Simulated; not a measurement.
# Cu3NbS4, a composed functional: a self-consistent calculation at fixed positions

Program: an electronic-structure code (development build), plane waves with its own PAW datasets. The cell is strained, with displaced atoms. It was generated, and needn't be a real material.

## Input

Lengths are in Å, energies in eV and positions fractional. Keys for the starting density, mixing and convergence are left out.

```yaml
crystal:
  lattice:
    - [5.591026, 0.077211, -0.062402]
    - [0.077211, 5.64281, -0.013426]
    - [-0.062402, -0.013426, 5.673713]
  atoms:
    - { symbol: Cu, position: [0.529479, 0.983984, 0.01478] }
    - { symbol: Cu, position: [0.969789, 0.49895, 0.013145] }
    - { symbol: Cu, position: [0.066514, 0.983527, 0.486516] }
    - { symbol: Nb, position: [0.025439, 0.987985, 0.033084] }
    - { symbol: S, position: [0.25775, 0.258177, 0.282527] }
    - { symbol: S, position: [0.232418, 0.800098, 0.773542] }
    - { symbol: S, position: [0.741246, 0.77594, 0.219237] }
    - { symbol: S, position: [0.789219, 0.254039, 0.793662] }
kpoints:
  mp_grid: { grid: [3, 3, 3], shift: [0.0, 0.0, 0.0] }
magnetization:
  spin_polarized: false
scf:
  occupations: { method: tetrahedron }
  lower_state_search: "off"
hamiltonian:
  pseudopotentials: { kind: paw }
  xc: { exchange: { pbe: 0.82, slater: 0.18 }, correlation: lyp }
basis:
  ecutwfc: 420
```

## Result

- Free energy: -27924.9475 eV per cell, -3490.6184 eV per atom (its zero depends on the PAW datasets)
- Valence electrons: 94
- k-points at the start of the run: 14
- Spin: not polarised

Electrons near each atom are the smooth valence density's integral over a sphere (radii in Å: Cu 1.40, Nb 1.40, S 1.32). The spheres may overlap, only waves up to 11 Å⁻¹ are summed, and the values aren't ionic charges.

| Atom | Electrons |
|---|---|
| Cu 1 | 18.87 |
| Cu 2 | 18.71 |
| Cu 3 | 18.74 |
| Nb 4 | 11.81 |
| S 5 | 5.32 |
| S 6 | 5.69 |
| S 7 | 5.70 |
| S 8 | 5.45 |

Long-wave Fourier components of the smooth valence density, as the integral over the cell of the density times exp(-iG·r), in electrons:

| h k l | d, Å | Re | Im |
|---|---|---|---|
| 0 0 1 | 5.673 | 29.5 | -6.74 |
| 0 1 0 | 5.641 | 29.5 | 3.85 |
| 1 0 0 | 5.588 | 27.3 | -2.31 |
| 1 0 -1 | 4.026 | -5.81 | 14.3 |
| 1 1 0 | 4.026 | -8.02 | -8.56 |
| 0 1 -1 | 4.009 | -7.72 | 4.19 |
| 0 1 1 | 3.991 | -6.80 | -1.19 |
| 1 0 1 | 3.938 | -6.06 | 11.9 |
| 1 -1 0 | 3.917 | -8.53 | -8.31 |
| 1 1 -1 | 3.313 | -37.0 | -9.54 |
| 1 1 1 | 3.254 | -34.1 | 13.5 |
| 1 -1 -1 | 3.242 | -36.7 | 18.6 |
| 1 -1 1 | 3.204 | -35.8 | -3.59 |
| 0 0 2 | 2.836 | 39.1 | -3.12 |

This state isn't known to be the ground state.
